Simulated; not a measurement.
# TmCl2, PBE +U with spin-orbit coupling: a self-consistent calculation at fixed positions

Program: an electronic-structure code (development build), plane waves with its own PAW datasets. The cell is a known structure type with other elements put in, at an estimated volume. It was generated, and needn't be a real material.

## Input

Lengths are in Å, energies in eV and positions fractional. Keys for the starting density, mixing and convergence are left out.

```yaml
crystal:
  lattice:
    - [0.0, 3.29614886, 3.29614886]
    - [3.29614886, 0.0, 3.29614886]
    - [3.29614886, 3.29614886, 0.0]
  atoms:
    - { symbol: Tm, position: [0.0, 0.0, 0.0] }
    - { symbol: Cl, position: [0.25, 0.25, 0.25] }
    - { symbol: Cl, position: [0.75, 0.75, 0.75] }
kpoints:
  mp_grid: { grid: [5, 5, 5], shift: [0.0, 0.0, 0.0] }
magnetization:
  noncollinear: true
  spin_orbit: true
scf:
  occupations: { method: fermi_dirac, width: 0.0507 }
hamiltonian:
  pseudopotentials: { kind: paw_fr }
  xc: pbe
  hubbard:
    projectors: all-electron-ortho-atomic
    sites: [{ species: Tm, l: f, u: 4.88, j: 0.72 }]
basis:
  ecutwfc: 420
```

## Result

- Free energy: -15090.8515 eV per cell, -5030.2838 eV per atom (its zero depends on the PAW datasets)
- Energy extrapolated to zero smearing: -15090.8162 eV per cell
- Valence electrons: 37
- k-points at the start of the run: 63 (the crystal's symmetry wasn't imposed)
- Spin: spinor wavefunctions, with every site's spin moment under 0.01 μB

Electrons near each atom are the smooth valence density's integral over a sphere (radii in Å: Tm 1.40, Cl 1.28). The spheres may overlap, only waves up to 11 Å⁻¹ are summed, and the values aren't ionic charges.

| Atom | Electrons |
|---|---|
| Tm 1 | 20.92 |
| Cl 2 | 6.29 |
| Cl 3 | 6.29 |

Eigenvalues of the Hubbard occupation matrices (spin and orbital together):

- Tm 1 4f: 0.49 0.49 1.00 1.00 1.00 1.00 1.00 1.00 1.00 1.00 1.00 1.00 1.00 1.00

Long-wave Fourier components of the smooth valence density, as the integral over the cell of the density times exp(-iG·r), in electrons:

| h k l | d, Å | Re | Im |
|---|---|---|---|
| 0 0 1 | 3.806 | 17.8 | 0.00 |
| 0 1 0 | 3.806 | 17.8 | 0.00 |
| 1 0 0 | 3.806 | 17.8 | 0.00 |
| 1 1 1 | 3.806 | 17.8 | 0.00 |
| 0 1 1 | 3.296 | 8.67 | 0.00 |
| 1 0 1 | 3.296 | 8.67 | 0.00 |
| 1 1 0 | 3.296 | 8.67 | 0.00 |
| 0 1 -1 | 2.331 | 17.9 | 0.00 |
| 1 0 -1 | 2.331 | 17.9 | 0.00 |
| 1 1 2 | 2.331 | 17.9 | 0.00 |
| 1 2 1 | 2.331 | 17.9 | 0.00 |
| 1 -1 0 | 2.331 | 17.9 | 0.00 |
| 2 1 1 | 2.331 | 17.9 | 0.00 |
| 0 1 2 | 1.988 | 11.7 | 0.00 |

A later search on this cell and these settings reached a lower state, so the state above isn't the ground state. An open f shell has many self-consistent states, and a run often ends in a higher one.
